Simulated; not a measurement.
# Sn4S4, PBE with spin-orbit coupling: a self-consistent calculation at fixed positions

Program: an electronic-structure code (development build), plane waves with its own PAW datasets. The cell is a known structure type with other elements put in, at an estimated volume. It was generated, and needn't be a real material.

## Input

Lengths are in Å, energies in eV and positions fractional. Keys for the starting density, mixing and convergence are left out.

```yaml
crystal:
  lattice:
    - [4.546566, 0.0, 0.0]
    - [0.0, 3.96527, 0.0]
    - [0.0, 0.0, 11.200331]
  atoms:
    - { symbol: Sn, position: [0.106, 0.25, 0.879] }
    - { symbol: Sn, position: [0.394, 0.25, 0.379] }
    - { symbol: Sn, position: [0.606, 0.75, 0.621] }
    - { symbol: Sn, position: [0.894, 0.75, 0.121] }
    - { symbol: S, position: [0.503, 0.25, 0.148] }
    - { symbol: S, position: [0.997, 0.25, 0.648] }
    - { symbol: S, position: [0.003, 0.75, 0.352] }
    - { symbol: S, position: [0.497, 0.75, 0.852] }
kpoints:
  mp_grid: { grid: [4, 5, 2], shift: [0.5, 0.0, 0.0] }
magnetization:
  noncollinear: true
  spin_orbit: true
scf:
  occupations: { method: fermi_dirac }
hamiltonian:
  pseudopotentials: { kind: paw_fr }
  xc: pbe
basis:
  ecutwfc: 420
```

## Result

- Free energy: -27717.2294 eV per cell, -3464.6537 eV per atom (its zero depends on the PAW datasets)
- Energy extrapolated to zero smearing: -27717.2288 eV per cell
- Valence electrons: 80
- k-points at the start of the run: 12
- Spin: spinor wavefunctions, with every site's spin moment under 0.01 μB

Electrons near each atom are the smooth valence density's integral over a sphere (radii in Å: Sn 1.40, S 1.32). The spheres may overlap, only waves up to 11 Å⁻¹ are summed, and the values aren't ionic charges.

| Atom | Electrons |
|---|---|
| Sn 1 | 12.08 |
| Sn 2 | 12.08 |
| Sn 3 | 12.08 |
| Sn 4 | 12.08 |
| S 5 | 5.27 |
| S 6 | 5.27 |
| S 7 | 5.27 |
| S 8 | 5.27 |

Long-wave Fourier components of the smooth valence density, as its integral over the cell times exp(-iG·r), in electrons:

| h k l | d, Å | Re | Im |
|---|---|---|---|
| 0 0 2 | 5.600 | -2.98 | 0.00 |
| 1 0 1 | 4.213 | 13.8 | 0.00 |
| 1 0 -1 | 4.213 | 13.8 | 0.00 |
| 1 0 2 | 3.530 | 22.8 | 0.00 |
| 1 0 -2 | 3.530 | -22.8 | 0.00 |
| 0 1 2 | 3.236 | 23.0 | 0.00 |
| 0 1 -2 | 3.236 | -23.0 | 0.00 |
| 1 1 0 | 2.988 | -19.6 | 0.00 |
| 1 -1 0 | 2.988 | 19.6 | 0.00 |
| 1 1 1 | 2.887 | 25.0 | 0.00 |
| 1 1 -1 | 2.887 | -25.0 | 0.00 |
| 1 -1 1 | 2.887 | -25.0 | 0.00 |
| 1 -1 -1 | 2.887 | 25.0 | 0.00 |
| 1 0 3 | 2.885 | -6.63 | 0.00 |

This state isn't known to be the ground state.
